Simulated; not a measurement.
# VPd2, r2SCAN: a self-consistent calculation at fixed positions

Program: an electronic-structure code (development build), plane waves with its own PAW datasets. The cell is a slab in vacuum. It was generated, and needn't be a real material.

## Input

Lengths are in Å, energies in eV and positions fractional. Keys for the starting density, mixing and convergence are left out.

```yaml
crystal:
  lattice:
    - [4.852063, 0.0, 0.0]
    - [-1.65527, 3.466943, 0.0]
    - [0.0, 0.0, 18.84505526]
  atoms:
    - { symbol: V, position: [0.082096, 0.063218, 0.49645356] }
    - { symbol: Pd, position: [0.679801, 0.345318, 0.4510467] }
    - { symbol: Pd, position: [0.49538, 0.764848, 0.5489533] }
kpoints:
  mp_grid: { grid: [4, 5, 1], shift: [0.5, 0.0, 0.0] }
magnetization:
  spin_polarized: false
scf:
  occupations: { method: fermi_dirac }
  lower_state_search: "off"
hamiltonian:
  pseudopotentials: { kind: paw }
  xc: r2scan
efield:
  axis: 3
  dipole_correction: true
basis:
  ecutwfc: 500
```

## Result

- Free energy: -16883.8204 eV per cell, -5627.9401 eV per atom (its zero depends on the PAW datasets)
- Energy extrapolated to zero smearing: -16883.6987 eV per cell
- Valence electrons: 49
- k-points at the start of the run: 10
- Spin: not polarised

Electrons near each atom are the smooth valence density's integral over a sphere (radii in Å: V 1.40, Pd 1.40). The spheres may overlap, only waves up to 11 Å⁻¹ are summed, and the values aren't ionic charges.

| Atom | Electrons |
|---|---|
| V 1 | 11.63 |
| Pd 2 | 17.12 |
| Pd 3 | 17.10 |

Long-wave Fourier components of the smooth valence density, as the integral over the cell of the density times exp(-iG·r), in electrons:

| h k l | d, Å | Re | Im |
|---|---|---|---|
| 0 0 1 | 18.845 | -46.7 | -0.29 |
| 0 0 2 | 9.422 | 40.3 | 0.55 |
| 0 0 3 | 6.282 | -31.1 | -0.76 |
| 0 0 4 | 4.711 | 20.6 | 0.93 |
| 1 0 0 | 4.379 | -11.9 | 7.72 |
| 1 0 1 | 4.265 | 14.7 | -9.73 |
| 1 0 -1 | 4.265 | 6.87 | -4.38 |
| 1 0 2 | 3.971 | -15.1 | 10.2 |
| 1 0 -2 | 3.971 | -0.56 | 0.24 |
| 0 0 5 | 3.769 | -10.6 | -1.05 |
| 1 0 3 | 3.592 | 13.0 | -9.04 |
| 1 0 -3 | 3.592 | -6.05 | 4.06 |
| 1 -1 0 | 3.567 | 0.76 | 0.64 |
| 1 -1 1 | 3.505 | -8.38 | 0.75 |

This state isn't known to be the ground state.
